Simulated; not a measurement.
# B2Ir3Y, a composed functional: a self-consistent calculation at fixed positions

Program: an electronic-structure code (development build), plane waves with its own PAW datasets. The cell is a known structure type with other elements put in, then strained and with its atoms displaced. It was generated, and needn't be a real material.

## Input

Lengths are in Å, energies in eV and positions fractional. Keys for the starting density, mixing and convergence are left out.

```yaml
crystal:
  lattice:
    - [5.395463, -0.014723, 0.005696]
    - [2.710496, -4.692891, -0.007988]
    - [0.061512, -0.007341, -3.093938]
  atoms:
    - { symbol: B, position: [0.339989, 0.325466, 0.99106] }
    - { symbol: B, position: [0.660391, 0.665713, 1.8e-05] }
    - { symbol: Ir, position: [0.50023, 0.495526, 0.509784] }
    - { symbol: Ir, position: [0.001078, 0.506177, 0.512643] }
    - { symbol: Ir, position: [0.506347, 0.993606, 0.496638] }
    - { symbol: "Y", position: [0.0057, 0.007351, 0.991159] }
kpoints:
  mp_grid: { grid: [4, 4, 6], shift: [0.0, 0.5, 0.0] }
magnetization:
  spin_polarized: false
scf:
  occupations: { method: cold, width: 0.0188 }
  lower_state_search: "off"
hamiltonian:
  pseudopotentials: { kind: paw }
  xc: { exchange: { rpw86: 0.61, b88: 0.39 }, correlation: pbe }
basis:
  ecutwfc: 420
```

## Result

- Free energy: -40189.1764 eV per cell, -6698.1961 eV per atom (its zero depends on the PAW datasets)
- Energy extrapolated to zero smearing: -40189.1763 eV per cell
- Valence electrons: 68
- k-points at the start of the run: 48
- Spin: not polarised

Electrons near each atom are the smooth valence density's integral over a sphere (radii in Å: B 1.15, Ir 1.40, Y 1.40). The spheres may overlap, only waves up to 11 Å⁻¹ are summed, and the values aren't ionic charges.

| Atom | Electrons |
|---|---|
| B 1 | 3.29 |
| B 2 | 3.29 |
| Ir 3 | 16.43 |
| Ir 4 | 16.39 |
| Ir 5 | 16.44 |
| Y 6 | 8.99 |

Long-wave Fourier components of the smooth valence density, as its integral over the cell times exp(-iG·r), in electrons:

| h k l | d, Å | Re | Im |
|---|---|---|---|
| 1 1 0 | 4.686 | -7.80 | 0.27 |
| 0 1 0 | 4.685 | -7.78 | 0.27 |
| 1 0 0 | 4.664 | -7.98 | 0.19 |
| 0 0 1 | 3.094 | -22.3 | 1.65 |
| 1 2 0 | 2.709 | -2.29 | -2.07 |
| 2 1 0 | 2.697 | -2.22 | -0.58 |
| 1 -1 0 | 2.697 | -2.20 | 0.15 |
| 1 1 1 | 2.604 | 11.7 | -0.76 |
| 1 0 1 | 2.595 | 11.7 | 0.10 |
| 0 1 1 | 2.587 | 11.8 | -1.83 |
| 0 1 -1 | 2.576 | 11.6 | 0.52 |
| 1 0 -1 | 2.562 | 11.4 | -0.97 |
| 1 1 -1 | 2.560 | 11.6 | -1.21 |
| 2 2 0 | 2.343 | 24.7 | -0.90 |

This state isn't known to be the ground state.
